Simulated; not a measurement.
# Sr2S12Te2, a composed functional: a self-consistent calculation at fixed positions

Program: an electronic-structure code (development build), plane waves with its own PAW datasets. The cell is disordered. It was generated, and needn't be a real material.

## Input

Lengths are in Å, energies in eV and positions fractional. Keys for the starting density, mixing and convergence are left out.

```yaml
crystal:
  lattice:
    - [7.334401, 1.816861, 0.226627]
    - [0.233673, 7.775739, 1.121109]
    - [-0.631703, -1.340578, 6.393572]
  atoms:
    - { symbol: Sr, position: [0.354544, 0.060554, 0.816935] }
    - { symbol: Sr, position: [0.606861, 0.371905, 0.115688] }
    - { symbol: S, position: [0.9641, 0.323756, 0.885822] }
    - { symbol: S, position: [0.544681, 0.314576, 0.61438] }
    - { symbol: S, position: [0.44317, 0.716002, 0.515507] }
    - { symbol: S, position: [0.025115, 0.587408, 0.403119] }
    - { symbol: S, position: [0.081164, 0.886757, 0.521283] }
    - { symbol: S, position: [0.360693, 0.765016, 0.125725] }
    - { symbol: S, position: [0.770345, 0.495055, 0.559865] }
    - { symbol: S, position: [0.212011, 0.322072, 0.198955] }
    - { symbol: S, position: [0.947864, 0.653039, 0.839854] }
    - { symbol: S, position: [0.74328, 0.736825, 0.146246] }
    - { symbol: S, position: [0.986653, 0.206743, 0.391915] }
    - { symbol: S, position: [0.766974, 0.952793, 0.678323] }
    - { symbol: Te, position: [0.99504, 0.969104, 0.045923] }
    - { symbol: Te, position: [0.503512, 0.030927, 0.335711] }
kpoints:
  mp_grid: { grid: [3, 3, 3], shift: [0.5, 0.5, 0.5] }
magnetization:
  spin_polarized: false
scf:
  occupations: { method: fermi_dirac }
  lower_state_search: "off"
hamiltonian:
  pseudopotentials: { kind: paw }
  xc:
    exchange: { pbe: { weight: 1.0, kappa: 0.513, mu: 0.2671 } }
    correlation: { pbe: { weight: 1.0, beta: 0.0481 } }
basis:
  ecutwfc: 420
```

## Result

- Free energy: -32074.3843 eV per cell, -2004.6490 eV per atom (its zero depends on the PAW datasets)
- Energy extrapolated to zero smearing: -32074.2066 eV per cell
- Valence electrons: 124
- k-points at the start of the run: 14
- Spin: not polarised

Electrons near each atom are the smooth valence density's integral over a sphere (radii in Å: Sr 1.40, S 1.32, Te 1.40). The spheres may overlap, only waves up to 11 Å⁻¹ are summed, and the values aren't ionic charges.

| Atom | Electrons |
|---|---|
| Sr 1 | 8.00 |
| Sr 2 | 7.98 |
| S 3 | 5.08 |
| S 4 | 5.11 |
| S 5 | 5.04 |
| S 6 | 4.98 |
| S 7 | 5.03 |
| S 8 | 5.12 |
| S 9 | 5.05 |
| S 10 | 5.11 |
| S 11 | 5.03 |
| S 12 | 5.05 |
| S 13 | 5.08 |
| S 14 | 5.10 |
| Te 15 | 13.90 |
| Te 16 | 13.97 |

Long-wave Fourier components of the smooth valence density, as its integral over the cell times exp(-iG·r), in electrons:

| h k l | d, Å | Re | Im |
|---|---|---|---|
| 0 1 0 | 7.561 | 20.2 | -1.13 |
| 1 0 0 | 7.241 | 2.12 | 5.27 |
| 0 0 1 | 6.516 | 1.51 | -13.8 |
| 1 1 0 | 6.102 | -3.06 | -2.67 |
| 1 0 -1 | 5.102 | 15.1 | -8.58 |
| 0 1 -1 | 5.029 | 5.15 | 3.08 |
| 0 1 1 | 4.848 | 3.87 | -4.60 |
| 1 1 -1 | 4.730 | 9.22 | -1.67 |
| 1 -1 0 | 4.649 | -1.79 | -14.7 |
| 1 0 1 | 4.621 | 9.86 | 5.84 |
| 1 1 1 | 4.221 | 10.3 | 1.10 |
| 1 -1 -1 | 3.860 | 9.95 | -4.11 |
| 1 2 0 | 3.789 | -3.31 | 6.93 |
| 0 2 0 | 3.780 | 11.8 | 5.98 |

This state isn't known to be the ground state.
